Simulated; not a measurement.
# H2Cl2Er2, PBEsol: a self-consistent calculation at fixed positions

Program: an electronic-structure code (development build), plane waves with its own PAW datasets. The cell is strained, with displaced atoms. It was generated, and needn't be a real material.

## Input

Lengths are in Å, energies in eV and positions fractional. Keys for the starting density, mixing and convergence are left out.

```yaml
crystal:
  lattice:
    - [1.88464, -3.27647, -0.037906]
    - [-1.94218, 1.166004, 8.912435]
    - [-1.712394, -3.177024, 0.009087]
  atoms:
    - { symbol: H, position: [0.387731, 0.595841, 0.742195] }
    - { symbol: H, position: [0.643884, 0.363963, 0.151797] }
    - { symbol: Cl, position: [0.819242, 0.172924, 0.58999] }
    - { symbol: Cl, position: [0.159636, 0.814355, 0.463032] }
    - { symbol: Er, position: [0.227714, 0.357903, 0.917223], spin: 3.0 }
    - { symbol: Er, position: [0.747463, 0.625944, 0.084768], spin: 3.0 }
kpoints:
  mp_grid: { grid: [6, 2, 6], shift: [0.0, 0.5, 0.0] }
magnetization:
  spin_polarized: true
scf:
  occupations: { method: fermi_dirac, width: 0.0176 }
hamiltonian:
  pseudopotentials: { kind: paw }
  xc: pbesol
basis:
  ecutwfc: 420
```

## Result

- Free energy: -26106.9780 eV per cell, -4351.1630 eV per atom (its zero depends on the PAW datasets)
- Energy extrapolated to zero smearing: -26106.9727 eV per cell
- Valence electrons: 60
- k-points at the start of the run: 36
- Spin: collinear
- Total spin moment of the cell: about 5.6 μB

Electrons near each atom are the smooth valence density's integral over a sphere (radii in Å: H 0.66, Cl 1.28, Er 1.40). The spheres may overlap, only waves up to 11 Å⁻¹ are summed, and the values aren't ionic charges. The spin moments are the program's own, from other spheres that don't overlap.

| Atom | Electrons | Spin moment, μB |
|---|---|---|
| H 1 | 0.72 | 0.00 |
| H 2 | 0.72 | 0.00 |
| Cl 3 | 6.28 | 0.02 |
| Cl 4 | 6.30 | 0.01 |
| Er 5 | 20.18 | 2.55 |
| Er 6 | 20.17 | 2.56 |

Long-wave Fourier components of the smooth valence density, as its integral over the cell times exp(-iG·r), in electrons:

| h k l | d, Å | Re | Im |
|---|---|---|---|
| 0 1 0 | 8.882 | -23.4 | -1.36 |
| 0 2 0 | 4.441 | -10.0 | -0.85 |
| 1 -1 0 | 3.200 | 16.7 | 0.43 |
| 1 0 1 | 3.197 | 11.4 | 1.98 |
| 1 -1 1 | 3.138 | 7.75 | -0.24 |
| 1 0 0 | 3.104 | 4.38 | 0.50 |
| 0 0 1 | 3.042 | 19.1 | 1.09 |
| 0 1 1 | 3.002 | -7.28 | -0.80 |
| 0 3 0 | 2.961 | 17.3 | 3.07 |
| 1 -2 0 | 2.925 | -34.2 | 0.44 |
| 1 1 1 | 2.892 | -33.4 | -2.96 |
| 0 1 -1 | 2.768 | -29.8 | -2.55 |
| 1 -2 1 | 2.768 | -17.1 | -0.42 |
| 1 1 0 | 2.719 | -13.8 | -2.07 |

This state isn't known to be the ground state. An open f shell has many self-consistent states, and a run often ends in a higher one.
